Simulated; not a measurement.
# Rb2NaCrF6, a composed functional: a self-consistent calculation at fixed positions

Program: an electronic-structure code (development build), plane waves with its own PAW datasets. The cell is a slab in vacuum. It was generated, and needn't be a real material.

## Input

Lengths are in Å, energies in eV and positions fractional. Keys for the starting density, mixing and convergence are left out.

```yaml
crystal:
  lattice:
    - [6.044998, 0.0, 0.0]
    - [-3.030549, 5.132525, 0.0]
    - [0.0, 0.0, 13.899411]
  atoms:
    - { symbol: Rb, position: [0.712033, 0.287311, 0.051486] }
    - { symbol: Rb, position: [0.028432, 0.963312, 0.231584] }
    - { symbol: Na, position: [0.357134, 0.622798, 0.125463] }
    - { symbol: Cr, position: [0.714189, 0.324049, 0.31754], spin: 3.0 }
    - { symbol: F, position: [0.200164, 0.28086, 0.034368] }
    - { symbol: F, position: [0.198192, 0.822808, 0.037705] }
    - { symbol: F, position: [0.547585, 0.980925, 0.235739] }
    - { symbol: F, position: [0.555342, 0.466515, 0.224341] }
    - { symbol: F, position: [0.003404, 0.445685, 0.240584] }
    - { symbol: F, position: [0.728452, 0.810011, 0.04177] }
kpoints:
  mp_grid: { grid: [4, 4, 1], shift: [0.0, 0.5, 0.0] }
magnetization:
  spin_polarized: true
scf:
  occupations: { method: fermi_dirac, width: 0.0391 }
hamiltonian:
  pseudopotentials: { kind: paw }
  xc: { exchange: r2scan, correlation: pbe }
basis:
  ecutwfc: 500
```

## Result

- Free energy: -16288.1480 eV per cell, -1628.8148 eV per atom (its zero depends on the PAW datasets)
- Energy extrapolated to zero smearing: -16288.1372 eV per cell
- Valence electrons: 83
- k-points at the start of the run: 8
- Spin: collinear
- Total spin moment of the cell: about 3.0 μB

Electrons near each atom are the smooth valence density's integral over a sphere (radii in Å: Rb 1.40, Na 1.40, Cr 1.40, F 0.96). The spheres may overlap, only waves up to 11 Å⁻¹ are summed, and the values aren't ionic charges. The spin moments are the program's own, from other spheres that don't overlap.

| Atom | Electrons | Spin moment, μB |
|---|---|---|
| Rb 1 | 7.46 | 0.00 |
| Rb 2 | 7.46 | 0.00 |
| Na 3 | 8.43 | 0.00 |
| Cr 4 | 13.18 | 2.90 |
| F 5 | 6.58 | -0.35 |
| F 6 | 6.59 | -0.34 |
| F 7 | 6.72 | 0.03 |
| F 8 | 6.72 | 0.00 |
| F 9 | 6.75 | -0.01 |
| F 10 | 6.59 | -0.34 |

Long-wave Fourier components of the smooth valence density, as the integral over the cell of the density times exp(-iG·r), in electrons:

| h k l | d, Å | Re | Im |
|---|---|---|---|
| 0 0 1 | 13.899 | 32.7 | -55.4 |
| 0 0 2 | 6.950 | -11.5 | -18.8 |
| 1 -1 0 | 5.213 | -9.32 | -1.92 |
| 1 0 0 | 5.205 | -5.29 | 8.60 |
| 0 1 0 | 5.133 | -8.00 | -6.88 |
| 1 -1 1 | 4.881 | 2.34 | 16.5 |
| 1 -1 -1 | 4.881 | 7.69 | -2.77 |
| 1 0 1 | 4.875 | 8.67 | -3.26 |
| 1 0 -1 | 4.875 | -10.8 | -13.6 |
| 0 1 1 | 4.815 | -6.44 | 15.2 |
| 0 1 -1 | 4.815 | 7.87 | -0.62 |
| 0 0 3 | 4.633 | 15.7 | 4.59 |
| 1 -1 2 | 4.170 | 19.5 | -2.02 |
| 1 -1 -2 | 4.170 | -2.28 | 11.2 |

This state isn't known to be the ground state.
